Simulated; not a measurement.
# CdPd, PBE: a self-consistent calculation at fixed positions

Program: an electronic-structure code (development build), plane waves with its own PAW datasets. The cell matches entry 1524979 of the Crystallography Open Database, at 0.992 times its volume per atom.

## Input

Lengths are in Å, energies in eV and positions fractional. Keys for the starting density, mixing and convergence are left out.

```yaml
crystal:
  lattice:
    - [3.019386, 0.0, 0.0]
    - [0.0, 3.019386, 0.0]
    - [0.0, 0.0, 3.621149]
  atoms:
    - { symbol: Cd, position: [0.0, 0.0, 0.0] }
    - { symbol: Pd, position: [0.5, 0.5, 0.5] }
kpoints:
  mp_grid: { grid: [6, 6, 5], shift: [0.0, 0.0, 0.0] }
magnetization:
  spin_polarized: false
scf:
  occupations: { method: methfessel_paxton, width: 0.1616 }
  lower_state_search: "off"
hamiltonian:
  pseudopotentials: { kind: paw }
  xc: pbe
basis:
  ecutwfc: 420
```

## Result

- Free energy: -15228.0738 eV per cell, -7614.0369 eV per atom (its zero depends on the PAW datasets)
- Energy extrapolated to zero smearing: -15228.0738 eV per cell
- Valence electrons: 38
- k-points at the start of the run: 30
- Spin: not polarised

Electrons near each atom are the smooth valence density's integral over a sphere (radii in Å: Cd 1.40, Pd 1.40). The spheres may overlap, only waves up to 11 Å⁻¹ are summed, and the values aren't ionic charges.

| Atom | Electrons |
|---|---|
| Cd 1 | 18.94 |
| Pd 2 | 17.32 |

Long-wave Fourier components of the smooth valence density, as its integral over the cell times exp(-iG·r), in electrons:

| h k l | d, Å | Re | Im |
|---|---|---|---|
| 0 0 1 | 3.621 | 1.75 | 0.00 |
| 0 1 0 | 3.019 | 1.79 | 0.00 |
| 1 0 0 | 3.019 | 1.79 | 0.00 |
| 0 1 1 | 2.319 | 19.9 | 0.00 |
| 0 1 -1 | 2.319 | 19.9 | 0.00 |
| 1 0 1 | 2.319 | 19.9 | 0.00 |
| 1 0 -1 | 2.319 | 19.9 | 0.00 |
| 1 1 0 | 2.135 | 18.1 | 0.00 |
| 1 -1 0 | 2.135 | 18.1 | 0.00 |
| 1 1 1 | 1.839 | 1.79 | 0.00 |
| 1 1 -1 | 1.839 | 1.79 | 0.00 |
| 1 -1 1 | 1.839 | 1.79 | 0.00 |
| 1 -1 -1 | 1.839 | 1.79 | 0.00 |
| 0 0 2 | 1.811 | 14.4 | 0.00 |

This state isn't known to be the ground state.
